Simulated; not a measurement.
# Dy2As2, a composed functional: a self-consistent calculation at fixed positions

Program: an electronic-structure code (development build), plane waves with its own PAW datasets. The cell is strained, with displaced atoms. It was generated, and needn't be a real material.

## Input

Lengths are in Å, energies in eV and positions fractional. Keys for the starting density, mixing and convergence are left out.

```yaml
crystal:
  lattice:
    - [-5.675626, 2.770794, 2.926919]
    - [2.841649, 0.0515, 2.883091]
    - [2.889368, 2.870122, 0.003781]
  atoms:
    - { symbol: Dy, position: [0.997662, 0.001893, 0.999435] }
    - { symbol: Dy, position: [0.504799, 0.483051, 0.518652] }
    - { symbol: As, position: [0.246867, 0.755368, 0.743915] }
    - { symbol: As, position: [0.756052, 0.251547, 0.255947] }
kpoints:
  mp_grid: { grid: [3, 5, 5], shift: [0.0, 0.5, 0.5] }
magnetization:
  spin_polarized: false
scf:
  occupations: { method: fermi_dirac, width: 0.1046 }
  lower_state_search: standard
hamiltonian:
  pseudopotentials: { kind: paw }
  xc: { exchange: r2scan, correlation: pbesol }
basis:
  ecutwfc: 500
```

## Result

- Free energy: -30996.9394 eV per cell, -7749.2349 eV per atom (its zero depends on the PAW datasets)
- Energy extrapolated to zero smearing: -30996.6740 eV per cell
- Valence electrons: 70
- k-points at the start of the run: 38
- Spin: not polarised

Electrons near each atom are the smooth valence density's integral over a sphere (radii in Å: Dy 1.40, As 1.40). The spheres may overlap, only waves up to 11 Å⁻¹ are summed, and the values aren't ionic charges.

| Atom | Electrons |
|---|---|
| Dy 1 | 17.81 |
| Dy 2 | 17.78 |
| As 3 | 14.34 |
| As 4 | 14.39 |

Long-wave Fourier components of the smooth valence density, as its integral over the cell times exp(-iG·r), in electrons:

| h k l | d, Å | Re | Im |
|---|---|---|---|
| 1 0 0 | 6.579 | 0.81 | 0.78 |
| 1 -1 -1 | 3.462 | -0.08 | 0.58 |
| 0 1 0 | 3.453 | 0.34 | -1.65 |
| 0 0 1 | 3.442 | -0.76 | 1.65 |
| 0 1 1 | 3.333 | 5.21 | 0.21 |
| 1 0 -1 | 3.327 | 5.14 | 1.54 |
| 2 0 0 | 3.289 | 5.16 | -0.02 |
| 1 -1 0 | 3.253 | 5.02 | -1.73 |
| 1 1 0 | 2.893 | 44.3 | 0.35 |
| 2 -1 -1 | 2.851 | 43.8 | -0.09 |
| 1 0 1 | 2.832 | 43.4 | -1.71 |
| 2 0 -1 | 2.650 | -0.34 | -0.36 |
| 1 1 1 | 2.646 | -1.00 | 0.56 |
| 2 -1 0 | 2.571 | -1.10 | 2.31 |

This state isn't known to be the ground state.
